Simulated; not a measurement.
# AlO3Fe, BLYP: a self-consistent calculation at fixed positions

Program: an electronic-structure code (development build), plane waves with its own PAW datasets. The cell is a known structure type with other elements put in, at an estimated volume. It was generated, and needn't be a real material.

## Input

Lengths are in Å, energies in eV and positions fractional. Keys for the starting density, mixing and convergence are left out.

```yaml
crystal:
  lattice:
    - [3.46928209, 0.0, 0.0]
    - [0.0, 3.46928209, 0.0]
    - [0.0, 0.0, 3.46928209]
  atoms:
    - { symbol: Al, position: [0.0, 0.0, 0.0] }
    - { symbol: O, position: [0.5, 0.5, 0.0] }
    - { symbol: O, position: [0.0, 0.5, 0.5] }
    - { symbol: O, position: [0.5, 0.0, 0.5] }
    - { symbol: Fe, position: [0.5, 0.5, 0.5] }
kpoints:
  mp_grid: { grid: [5, 5, 5], shift: [0.5, 0.5, 0.5] }
magnetization:
  spin_polarized: false
scf:
  occupations: { method: fermi_dirac }
  lower_state_search: "off"
hamiltonian:
  pseudopotentials: { kind: paw }
  xc: blyp
basis:
  ecutwfc: 420
```

## Result

- Free energy: -6733.0252 eV per cell, -1346.6050 eV per atom (its zero depends on the PAW datasets)
- Energy extrapolated to zero smearing: -6732.9723 eV per cell
- Valence electrons: 37
- k-points at the start of the run: 10
- Spin: not polarised

Electrons near each atom are the smooth valence density's integral over a sphere (radii in Å: Al 1.40, O 0.95, Fe 1.40). The spheres may overlap, only waves up to 11 Å⁻¹ are summed, and the values aren't ionic charges.

| Atom | Electrons |
|---|---|
| Al 1 | 1.71 |
| O 2 | 5.90 |
| O 3 | 5.90 |
| O 4 | 5.90 |
| Fe 5 | 19.54 |

Long-wave Fourier components of the smooth valence density, as its integral over the cell times exp(-iG·r), in electrons:

| h k l | d, Å | Re | Im |
|---|---|---|---|
| 0 0 1 | 3.469 | -16.3 | 0.00 |
| 0 1 0 | 3.469 | -16.3 | 0.00 |
| 1 0 0 | 3.469 | -16.3 | 0.00 |
| 0 1 1 | 2.453 | 6.16 | 0.00 |
| 0 1 -1 | 2.453 | 6.16 | 0.00 |
| 1 0 1 | 2.453 | 6.16 | 0.00 |
| 1 0 -1 | 2.453 | 6.16 | 0.00 |
| 1 1 0 | 2.453 | 6.16 | 0.00 |
| 1 -1 0 | 2.453 | 6.16 | 0.00 |
| 1 1 1 | 2.003 | 0.69 | 0.00 |
| 1 1 -1 | 2.003 | 0.69 | 0.00 |
| 1 -1 1 | 2.003 | 0.69 | 0.00 |
| 1 -1 -1 | 2.003 | 0.69 | 0.00 |
| 0 0 2 | 1.735 | 14.4 | 0.00 |

This state isn't known to be the ground state.
